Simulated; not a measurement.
# Te2Rb4O6, r2SCAN: a self-consistent calculation at fixed positions

Program: an electronic-structure code (development build), plane waves with its own PAW datasets. The cell is a slab in vacuum. It was generated, and needn't be a real material.

## Input

Lengths are in Å, energies in eV and positions fractional. Keys for the starting density, mixing and convergence are left out.

```yaml
crystal:
  lattice:
    - [6.59546, 0.0, 0.0]
    - [-0.013851, 7.35579, 0.0]
    - [0.0, 0.0, 15.344905]
  atoms:
    - { symbol: Te, position: [0.548854, 0.622618, 0.084001] }
    - { symbol: Te, position: [0.035147, 0.317983, 0.207563] }
    - { symbol: Rb, position: [0.036957, 0.851974, 0.216741] }
    - { symbol: Rb, position: [0.547393, 0.118696, 0.087009] }
    - { symbol: O, position: [0.187967, 0.540419, 0.243772] }
    - { symbol: O, position: [0.378314, 0.443808, 0.050263] }
    - { symbol: Rb, position: [0.528276, 0.461441, 0.333514] }
    - { symbol: Rb, position: [0.531276, 0.98022, 0.334833] }
    - { symbol: O, position: [0.763418, 0.777897, 0.039405] }
    - { symbol: O, position: [0.040393, 0.19818, 0.107043] }
    - { symbol: O, position: [0.822122, 0.190259, 0.265025] }
    - { symbol: O, position: [0.533699, 0.765, 0.191724] }
kpoints:
  mp_grid: { grid: [3, 3, 1], shift: [0.0, 0.0, 0.0] }
magnetization:
  spin_polarized: false
scf:
  occupations: { method: fermi_dirac }
  lower_state_search: "off"
hamiltonian:
  pseudopotentials: { kind: paw }
  xc: r2scan
basis:
  ecutwfc: 500
```

## Result

- Free energy: -30506.8624 eV per cell, -2542.2385 eV per atom (its zero depends on the PAW datasets)
- Energy extrapolated to zero smearing: -30506.7951 eV per cell
- Valence electrons: 104
- k-points at the start of the run: 5
- Spin: not polarised

Electrons near each atom are the smooth valence density's integral over a sphere (radii in Å: Te 1.40, Rb 1.40, O 0.95). The spheres may overlap, only waves up to 11 Å⁻¹ are summed, and the values aren't ionic charges.

| Atom | Electrons |
|---|---|
| Te 1 | 14.68 |
| Te 2 | 14.80 |
| Rb 3 | 7.49 |
| Rb 4 | 7.46 |
| O 5 | 5.62 |
| O 6 | 5.67 |
| Rb 7 | 7.46 |
| Rb 8 | 7.47 |
| O 9 | 5.56 |
| O 10 | 5.72 |
| O 11 | 5.69 |
| O 12 | 5.63 |

Long-wave Fourier components of the smooth valence density, as its integral over the cell times exp(-iG·r), in electrons:

| h k l | d, Å | Re | Im |
|---|---|---|---|
| 0 0 1 | 15.345 | 36.5 | -75.3 |
| 0 0 2 | 7.673 | -21.5 | -31.6 |
| 0 1 0 | 7.356 | -11.5 | -3.06 |
| 0 1 1 | 6.633 | -13.8 | 11.1 |
| 0 1 -1 | 6.633 | -1.49 | -2.16 |
| 1 0 0 | 6.595 | -12.5 | 5.71 |
| 1 0 1 | 6.059 | -5.06 | 4.09 |
| 1 0 -1 | 6.059 | -7.36 | 2.62 |
| 0 1 2 | 5.310 | 0.57 | 15.7 |
| 0 1 -2 | 5.310 | -3.22 | 3.39 |
| 0 0 3 | 5.115 | 0.63 | -4.64 |
| 1 0 2 | 5.002 | -21.2 | 3.28 |
| 1 0 -2 | 5.002 | -20.2 | 9.16 |
| 1 -1 0 | 4.915 | 12.4 | 30.2 |

This state isn't known to be the ground state.
